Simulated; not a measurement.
# O3Sn2K2, PBEsol: a self-consistent calculation at fixed positions

Program: an electronic-structure code (development build), plane waves with its own PAW datasets. The cell is strained, with displaced atoms. It was generated, and needn't be a real material.

## Input

Lengths are in Å, energies in eV and positions fractional. Keys for the starting density, mixing and convergence are left out.

```yaml
crystal:
  lattice:
    - [3.036782, 1.856468, 4.82308]
    - [-3.084521, 1.78103, 4.880438]
    - [-0.0892, -3.460127, 4.787419]
  atoms:
    - { symbol: O, position: [0.05879, 0.005728, 0.487721] }
    - { symbol: O, position: [0.505722, 0.98428, 0.027053] }
    - { symbol: O, position: [0.991722, 0.50548, 0.981059] }
    - { symbol: Sn, position: [0.240163, 0.216149, 0.241152] }
    - { symbol: Sn, position: [0.749349, 0.787808, 0.779219] }
    - { symbol: K, position: [0.024909, 0.005003, 0.996434] }
    - { symbol: K, position: [0.519862, 0.468842, 0.49897] }
kpoints:
  mp_grid: { grid: [4, 4, 4], shift: [0.0, 0.5, 0.5] }
magnetization:
  spin_polarized: false
scf:
  occupations: { method: cold, width: 0.0107 }
  lower_state_search: "off"
hamiltonian:
  pseudopotentials: { kind: paw }
  xc: pbesol
basis:
  ecutwfc: 420
```

## Result

- Free energy: -16614.8622 eV per cell, -2373.5517 eV per atom (its zero depends on the PAW datasets)
- Energy extrapolated to zero smearing: -16614.8622 eV per cell
- Valence electrons: 64
- k-points at the start of the run: 32
- Spin: not polarised

Electrons near each atom are the smooth valence density's integral over a sphere (radii in Å: O 0.95, Sn 1.40, K 1.40). The spheres may overlap, only waves up to 11 Å⁻¹ are summed, and the values aren't ionic charges.

| Atom | Electrons |
|---|---|
| O 1 | 5.81 |
| O 2 | 5.76 |
| O 3 | 5.69 |
| Sn 4 | 13.17 |
| Sn 5 | 12.67 |
| K 6 | 7.84 |
| K 7 | 7.82 |

Long-wave Fourier components of the smooth valence density, as its integral over the cell times exp(-iG·r), in electrons:

| h k l | d, Å | Re | Im |
|---|---|---|---|
| 1 0 0 | 5.013 | 5.70 | -1.77 |
| 0 1 0 | 4.971 | 10.5 | -1.09 |
| 0 0 1 | 4.919 | 7.93 | -0.80 |
| 1 1 1 | 4.829 | -23.9 | 0.29 |
| 1 1 0 | 4.316 | -13.0 | -3.59 |
| 0 1 1 | 4.313 | -12.1 | 1.69 |
| 1 0 1 | 4.187 | -12.5 | 2.49 |
| 1 0 -1 | 3.083 | 22.6 | 1.01 |
| 1 -1 0 | 3.059 | 21.4 | -2.71 |
| 1 2 1 | 3.020 | 19.1 | 1.65 |
| 0 1 -1 | 3.017 | 21.6 | 3.76 |
| 2 1 1 | 2.993 | 21.3 | -0.58 |
| 1 1 2 | 2.952 | 19.6 | -2.78 |
| 1 -1 -1 | 2.634 | -7.42 | 2.91 |

This state isn't known to be the ground state.
